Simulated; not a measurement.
# HoN, a composed functional: a self-consistent calculation at fixed positions

Program: an electronic-structure code (development build), plane waves with its own PAW datasets. The cell is a known structure type with other elements put in, at an estimated volume. It was generated, and needn't be a real material.

## Input

Lengths are in Å, energies in eV and positions fractional. Keys for the starting density, mixing and convergence are left out.

```yaml
crystal:
  lattice:
    - [0.0, 2.440737, 2.440737]
    - [2.440737, 0.0, 2.440737]
    - [2.440737, 2.440737, 0.0]
  atoms:
    - { symbol: Ho, position: [0.0, 0.0, 0.0] }
    - { symbol: "N", position: [0.5, 0.5, 0.5] }
kpoints:
  mp_grid: { grid: [6, 6, 6], shift: [0.0, 0.0, 0.0] }
magnetization:
  spin_polarized: false
scf:
  occupations: { method: fermi_dirac }
  lower_state_search: "off"
hamiltonian:
  pseudopotentials: { kind: paw }
  xc: { exchange: { rpbe: 0.74, slater: 0.26 }, correlation: pbe }
basis:
  ecutwfc: 420
```

## Result

- Free energy: -11631.7415 eV per cell, -5815.8708 eV per atom (its zero depends on the PAW datasets)
- Energy extrapolated to zero smearing: -11631.4493 eV per cell
- Valence electrons: 26
- k-points at the start of the run: 16
- Spin: not polarised

Electrons near each atom are the smooth valence density's integral over a sphere (radii in Å: Ho 1.40, N 1.02). The spheres may overlap, only waves up to 11 Å⁻¹ are summed, and the values aren't ionic charges.

| Atom | Electrons |
|---|---|
| Ho 1 | 19.07 |
| N 2 | 4.75 |

Long-wave Fourier components of the smooth valence density, as its integral over the cell times exp(-iG·r), in electrons:

| h k l | d, Å | Re | Im |
|---|---|---|---|
| 0 0 1 | 2.818 | 9.69 | 0.00 |
| 0 1 0 | 2.818 | 9.69 | 0.00 |
| 1 0 0 | 2.818 | 9.69 | 0.00 |
| 1 1 1 | 2.818 | 9.69 | 0.00 |
| 0 1 1 | 2.441 | 14.3 | 0.00 |
| 1 0 1 | 2.441 | 14.3 | 0.00 |
| 1 1 0 | 2.441 | 14.3 | 0.00 |
| 1 2 1 | 1.726 | 9.05 | 0.00 |
| 2 1 1 | 1.726 | 9.05 | 0.00 |
| 0 1 -1 | 1.726 | 9.05 | 0.00 |
| 1 0 -1 | 1.726 | 9.05 | 0.00 |
| 1 1 2 | 1.726 | 9.05 | 0.00 |
| 1 -1 0 | 1.726 | 9.05 | 0.00 |
| 0 1 2 | 1.472 | 4.85 | 0.00 |

This state isn't known to be the ground state.
